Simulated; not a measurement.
# TmCo5, PBE: a self-consistent calculation at fixed positions

Program: an electronic-structure code (development build), plane waves with its own PAW datasets. The cell is a known structure type with other elements put in, then strained and with its atoms displaced. It was generated, and needn't be a real material.

## Input

Lengths are in Å, energies in eV and positions fractional. Keys for the starting density, mixing and convergence are left out.

```yaml
crystal:
  lattice:
    - [2.45833, 4.238825, -0.02999]
    - [-2.472692, 4.247116, -0.033753]
    - [0.003092, -0.030243, 4.031449]
  atoms:
    - { symbol: Tm, position: [0.004949, 0.992686, 0.992019] }
    - { symbol: Co, position: [0.492782, 0.50652, 0.495994] }
    - { symbol: Co, position: [0.497934, 0.005221, 0.510037] }
    - { symbol: Co, position: [0.003657, 0.493583, 0.493372] }
    - { symbol: Co, position: [0.330929, 0.33891, 0.008653] }
    - { symbol: Co, position: [0.656812, 0.681536, 0.007476] }
kpoints:
  mp_grid: { grid: [4, 4, 5], shift: [0.0, 0.5, 0.0] }
magnetization:
  spin_polarized: false
scf:
  occupations: { method: fermi_dirac }
  lower_state_search: "off"
hamiltonian:
  pseudopotentials: { kind: paw }
  xc: pbe
basis:
  ecutwfc: 420
```

## Result

- Free energy: -38541.5031 eV per cell, -6423.5838 eV per atom (its zero depends on the PAW datasets)
- Energy extrapolated to zero smearing: -38541.0881 eV per cell
- Valence electrons: 108
- k-points at the start of the run: 40
- Spin: not polarised

Electrons near each atom are the smooth valence density's integral over a sphere (radii in Å: Tm 1.40, Co 1.39). The spheres may overlap, only waves up to 11 Å⁻¹ are summed, and the values aren't ionic charges.

| Atom | Electrons |
|---|---|
| Tm 1 | 20.89 |
| Co 2 | 16.88 |
| Co 3 | 16.90 |
| Co 4 | 16.87 |
| Co 5 | 16.83 |
| Co 6 | 16.81 |

Long-wave Fourier components of the smooth valence density, as its integral over the cell times exp(-iG·r), in electrons:

| h k l | d, Å | Re | Im |
|---|---|---|---|
| 0 1 0 | 4.270 | -9.64 | 1.28 |
| 1 0 0 | 4.257 | -11.0 | -2.34 |
| 1 1 0 | 4.243 | -10.5 | 0.75 |
| 0 0 1 | 4.031 | 3.96 | -0.59 |
| 1 1 -1 | 2.945 | 15.3 | -0.38 |
| 0 1 -1 | 2.944 | 16.2 | -1.13 |
| 1 0 -1 | 2.936 | 15.1 | -0.41 |
| 0 1 1 | 2.918 | 16.1 | 4.87 |
| 1 0 1 | 2.918 | 14.9 | 0.48 |
| 1 1 1 | 2.901 | 15.3 | 1.29 |
| 1 -1 0 | 2.466 | 24.8 | 2.40 |
| 1 2 0 | 2.457 | 24.8 | 0.46 |
| 2 1 0 | 2.450 | 24.8 | -0.49 |
| 0 2 0 | 2.135 | 31.3 | 1.87 |

This state isn't known to be the ground state.
